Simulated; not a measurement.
# Ho4, r2SCAN: a self-consistent calculation at fixed positions

Program: an electronic-structure code (development build), plane waves with its own PAW datasets. The cell is strained, with displaced atoms. It was generated, and needn't be a real material.

## Input

Lengths are in Å, energies in eV and positions fractional. Keys for the starting density, mixing and convergence are left out.

```yaml
crystal:
  lattice:
    - [5.430676, 3.027436, -0.10869]
    - [-1.782501, 2.979416, -0.06178]
    - [-0.036821, -0.133248, 5.64051]
  atoms:
    - { symbol: Ho, position: [0.179654, 0.475917, 0.286179] }
    - { symbol: Ho, position: [0.647918, 0.987016, 0.23413] }
    - { symbol: Ho, position: [0.332409, 0.023718, 0.776624] }
    - { symbol: Ho, position: [0.828219, 0.486488, 0.75641] }
kpoints:
  mp_grid: { grid: [3, 5, 3], shift: [0.0, 0.5, 0.0] }
magnetization:
  spin_polarized: false
scf:
  occupations: { method: gaussian, width: 0.0125 }
hamiltonian:
  pseudopotentials: { kind: paw }
  xc: r2scan
basis:
  ecutwfc: 500
```

## Result

- Free energy: -45310.5022 eV per cell, -11327.6256 eV per atom (its zero depends on the PAW datasets)
- Energy extrapolated to zero smearing: -45310.4991 eV per cell
- Valence electrons: 84
- k-points at the start of the run: 23
- Spin: not polarised

Electrons near each atom are the smooth valence density's integral over a sphere (radii in Å: Ho 1.40). The spheres may overlap, only waves up to 11 Å⁻¹ are summed, and the values aren't ionic charges.

| Atom | Electrons |
|---|---|
| Ho 1 | 18.95 |
| Ho 2 | 18.95 |
| Ho 3 | 18.96 |
| Ho 4 | 18.93 |

Long-wave Fourier components of the smooth valence density, as its integral over the cell times exp(-iG·r), in electrons:

| h k l | d, Å | Re | Im |
|---|---|---|---|
| 1 0 0 | 6.212 | -3.62 | -1.68 |
| 0 0 1 | 5.635 | 1.48 | 0.29 |
| 1 0 -1 | 4.250 | -1.84 | 0.22 |
| 1 0 1 | 4.101 | -5.30 | 5.44 |
| 0 1 0 | 3.469 | 0.04 | -4.43 |
| 2 0 0 | 3.106 | -27.3 | -0.54 |
| 1 -1 0 | 3.070 | -23.5 | 0.46 |
| 0 1 -1 | 3.002 | 3.81 | 0.86 |
| 1 1 0 | 2.989 | -30.0 | -1.69 |
| 0 1 1 | 2.908 | 8.09 | -0.48 |
| 0 0 2 | 2.818 | -49.3 | 8.39 |
| 2 0 -1 | 2.762 | 43.3 | 5.25 |
| 1 -1 1 | 2.712 | 43.6 | -5.20 |
| 1 1 -1 | 2.694 | -41.4 | -5.98 |

This state isn't known to be the ground state.
